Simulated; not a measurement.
# Bi2Ag2Br2O2, a composed functional: a self-consistent calculation at fixed positions

Program: an electronic-structure code (development build), plane waves with its own PAW datasets. The cell is a known structure type with other elements put in, at an estimated volume. It was generated, and needn't be a real material.

## Input

Lengths are in Å, energies in eV and positions fractional. Keys for the starting density, mixing and convergence are left out.

```yaml
crystal:
  lattice:
    - [4.03338, 0.0, 0.0]
    - [0.0, 4.03338, 0.0]
    - [0.0, 0.0, 11.215653]
  atoms:
    - { symbol: Bi, position: [0.25, 0.25, 0.8912] }
    - { symbol: Bi, position: [0.75, 0.75, 0.1088] }
    - { symbol: Ag, position: [0.25, 0.25, 0.3447] }
    - { symbol: Ag, position: [0.75, 0.75, 0.6553] }
    - { symbol: Br, position: [0.25, 0.25, 0.596] }
    - { symbol: Br, position: [0.75, 0.75, 0.404] }
    - { symbol: O, position: [0.75, 0.25, 0.0] }
    - { symbol: O, position: [0.25, 0.75, 0.0] }
kpoints:
  mp_grid: { grid: [3, 3, 1], shift: [0, 0, 0] }
magnetization:
  spin_polarized: false
scf:
  occupations: { method: fermi_dirac }
hamiltonian:
  pseudopotentials: { kind: paw }
  xc: { preset: r2scan0, exx: 0.352 }
basis:
  ecutwfc: 500
```

## Result

The hybrid ran on the mesh above. Its free energy and density were then corrected to a 5×5×2 mesh, by adding the change that an r2SCAN run showed between the two meshes.

- Free energy: -46739.0822 eV per cell, -5842.3853 eV per atom (its zero depends on the PAW datasets)
- Valence electrons: 94
- k-points at the start of the run: 3
- Spin: not polarised

Electrons near each atom are the smooth valence density's integral over a sphere (radii in Å: Bi 1.40, Ag 1.40, Br 1.40, O 0.95). The spheres may overlap, only waves up to 11 Å⁻¹ are summed, and the values aren't ionic charges.

| Atom | Electrons |
|---|---|
| Bi 1 | 12.55 |
| Bi 2 | 12.55 |
| Ag 3 | 17.87 |
| Ag 4 | 17.87 |
| Br 5 | 6.13 |
| Br 6 | 6.13 |
| O 7 | 5.66 |
| O 8 | 5.66 |

Long-wave Fourier components of the smooth valence density, as its integral over the cell times exp(-iG·r), in electrons:

| h k l | d, Å | Re | Im |
|---|---|---|---|
| 0 0 1 | 11.216 | 2.21 | 0.00 |
| 0 0 2 | 5.608 | 7.49 | 0.00 |
| 0 1 1 | 3.795 | -7.35 | 0.00 |
| 0 1 -1 | 3.795 | 7.35 | 0.00 |
| 1 0 1 | 3.795 | -7.35 | 0.00 |
| 1 0 -1 | 3.795 | 7.35 | 0.00 |
| 0 0 3 | 3.739 | 31.4 | 0.00 |
| 0 1 2 | 3.274 | 35.4 | 0.00 |
| 0 1 -2 | 3.274 | -35.4 | 0.00 |
| 1 0 2 | 3.274 | 35.4 | 0.00 |
| 1 0 -2 | 3.274 | -35.4 | 0.00 |
| 1 1 0 | 2.852 | -35.7 | 0.00 |
| 1 -1 0 | 2.852 | 35.7 | 0.00 |
| 0 0 4 | 2.804 | -26.1 | 0.00 |

This state isn't known to be the ground state.
